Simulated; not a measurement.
# Se4In4Ni4, revPBE with spin-orbit coupling: a self-consistent calculation at fixed positions

Program: an electronic-structure code (development build), plane waves with its own PAW datasets. The cell is a known structure type with other elements put in, then strained and with its atoms displaced. It was generated, and needn't be a real material.

## Input

Lengths are in Å, energies in eV and positions fractional. Keys for the starting density, mixing and convergence are left out.

```yaml
crystal:
  lattice:
    - [5.781517, -0.027208, 0.025503]
    - [-0.027208, 5.766584, 0.014234]
    - [0.025503, 0.014234, 5.711322]
  atoms:
    - { symbol: Se, position: [0.377942, 0.401493, 0.421968] }
    - { symbol: Se, position: [0.132197, 0.630864, 0.884242] }
    - { symbol: Se, position: [0.879977, 0.119578, 0.621664] }
    - { symbol: Se, position: [0.595896, 0.869073, 0.102204] }
    - { symbol: In, position: [0.62, 0.573752, 0.632441] }
    - { symbol: In, position: [0.888656, 0.356565, 0.110165] }
    - { symbol: In, position: [0.122164, 0.891478, 0.394527] }
    - { symbol: In, position: [0.389205, 0.095803, 0.902792] }
    - { symbol: Ni, position: [0.981776, 0.010696, 0.009404] }
    - { symbol: Ni, position: [0.498679, 0.012566, 0.500264] }
    - { symbol: Ni, position: [0.497031, 0.478953, 0.994194] }
    - { symbol: Ni, position: [0.982823, 0.516724, 0.470284] }
kpoints:
  mp_grid: { grid: [3, 3, 3], shift: [0.5, 0.5, 0.5] }
magnetization:
  noncollinear: true
  spin_orbit: true
scf:
  occupations: { method: cold, width: 0.0433 }
hamiltonian:
  pseudopotentials: { kind: paw_fr }
  xc: revpbe
total_charge: 1
basis:
  ecutwfc: 420
```

## Result

- Free energy: -67698.2006 eV per cell, -5641.5167 eV per atom (its zero depends on the PAW datasets)
- Energy extrapolated to zero smearing: -67698.1998 eV per cell
- Valence electrons: 187
- k-points at the start of the run: 14
- Spin: spinor wavefunctions, with every site's spin moment under 0.01 μB

Electrons near each atom are the smooth valence density's integral over a sphere (radii in Å: Se 1.40, In 1.40, Ni 1.38). The spheres may overlap, only waves up to 11 Å⁻¹ are summed, and the values aren't ionic charges.

| Atom | Electrons |
|---|---|
| Se 1 | 15.48 |
| Se 2 | 15.17 |
| Se 3 | 15.27 |
| Se 4 | 15.48 |
| In 5 | 12.14 |
| In 6 | 11.94 |
| In 7 | 11.88 |
| In 8 | 12.07 |
| Ni 9 | 18.20 |
| Ni 10 | 17.91 |
| Ni 11 | 18.11 |
| Ni 12 | 18.06 |

Long-wave Fourier components of the smooth valence density, as its integral over the cell times exp(-iG·r), in electrons:

| h k l | d, Å | Re | Im |
|---|---|---|---|
| 1 0 0 | 5.781 | -2.29 | 0.59 |
| 0 1 0 | 5.766 | -0.12 | -2.99 |
| 0 0 1 | 5.711 | 0.88 | 1.29 |
| 1 -1 0 | 4.102 | -2.67 | 4.49 |
| 1 0 1 | 4.081 | -2.09 | 1.21 |
| 0 1 1 | 4.068 | 5.57 | 5.46 |
| 1 1 0 | 4.064 | 7.07 | 6.60 |
| 0 1 -1 | 4.048 | 3.29 | 7.02 |
| 1 0 -1 | 4.045 | -0.83 | 0.33 |
| 1 -1 1 | 3.336 | 23.0 | 7.21 |
| 1 -1 -1 | 3.327 | 19.8 | 7.64 |
| 1 1 1 | 3.326 | 19.7 | 6.08 |
| 1 1 -1 | 3.296 | 26.6 | -11.7 |
| 2 0 0 | 2.891 | 60.1 | 7.17 |

This state isn't known to be the ground state.
